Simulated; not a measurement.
# AlCe3F6, a composed functional: a self-consistent calculation at fixed positions

Program: an electronic-structure code (development build), plane waves with its own PAW datasets. The cell is a known structure type with other elements put in, then strained and with its atoms displaced. It was generated, and needn't be a real material.

## Input

Lengths are in Å, energies in eV and positions fractional. Keys for the starting density, mixing and convergence are left out.

```yaml
crystal:
  lattice:
    - [0.012905, 5.755893, -0.029912]
    - [2.911051, -2.89264, 4.175776]
    - [2.963568, 2.905557, -4.203812]
  atoms:
    - { symbol: Al, position: [0.000751, 0.998952, 0.00133] }
    - { symbol: Ce, position: [0.495425, 0.502212, 0.503459] }
    - { symbol: Ce, position: [0.748477, 0.252308, 0.751873] }
    - { symbol: Ce, position: [0.24596, 0.747189, 0.24945] }
    - { symbol: F, position: [0.217379, 0.216495, 0.775091] }
    - { symbol: F, position: [0.78494, 0.783523, 0.222488] }
    - { symbol: F, position: [0.221514, 0.234557, 0.234387] }
    - { symbol: F, position: [0.788442, 0.760685, 0.758476] }
    - { symbol: F, position: [0.790571, 0.241499, 0.23566] }
    - { symbol: F, position: [0.217741, 0.757871, 0.765043] }
kpoints:
  mp_grid: { grid: [4, 4, 4], shift: [0.5, 0.5, 0.5] }
magnetization:
  spin_polarized: false
scf:
  occupations: { method: fermi_dirac }
  lower_state_search: standard
hamiltonian:
  pseudopotentials: { kind: paw }
  xc: { exchange: r2scan, correlation: pbesol }
basis:
  ecutwfc: 500
```

## Result

- Free energy: -25215.0953 eV per cell, -2521.5095 eV per atom (its zero depends on the PAW datasets)
- Energy extrapolated to zero smearing: -25214.7324 eV per cell
- Valence electrons: 81
- k-points at the start of the run: 32
- Spin: not polarised

Electrons near each atom are the smooth valence density's integral over a sphere (radii in Å: Al 1.40, Ce 1.40, F 0.96). The spheres may overlap, only waves up to 11 Å⁻¹ are summed, and the values aren't ionic charges.

| Atom | Electrons |
|---|---|
| Al 1 | 3.91 |
| Ce 2 | 9.76 |
| Ce 3 | 9.52 |
| Ce 4 | 9.52 |
| F 5 | 6.82 |
| F 6 | 6.83 |
| F 7 | 6.83 |
| F 8 | 6.83 |
| F 9 | 6.83 |
| F 10 | 6.84 |

Long-wave Fourier components of the smooth valence density, as its integral over the cell times exp(-iG·r), in electrons:

| h k l | d, Å | Re | Im |
|---|---|---|---|
| 0 0 1 | 4.826 | -2.33 | 0.20 |
| 0 1 0 | 4.783 | -2.55 | 0.14 |
| 1 -1 1 | 4.761 | 0.30 | -0.32 |
| 1 0 0 | 4.716 | 1.62 | -0.40 |
| 0 1 -1 | 4.175 | 7.01 | 0.04 |
| 1 0 1 | 4.120 | 6.61 | -0.39 |
| 1 -1 0 | 4.102 | 6.63 | -0.23 |
| 1 -1 2 | 2.953 | 4.08 | -0.35 |
| 0 1 1 | 2.937 | 3.24 | -0.50 |
| 1 -2 1 | 2.927 | 3.89 | 0.17 |
| 1 0 -1 | 2.925 | 4.11 | 0.26 |
| 1 1 0 | 2.912 | 4.04 | 0.23 |
| 2 -1 1 | 2.878 | 4.40 | 1.47 |
| 0 1 -2 | 2.524 | -6.14 | -0.01 |

This state isn't known to be the ground state.
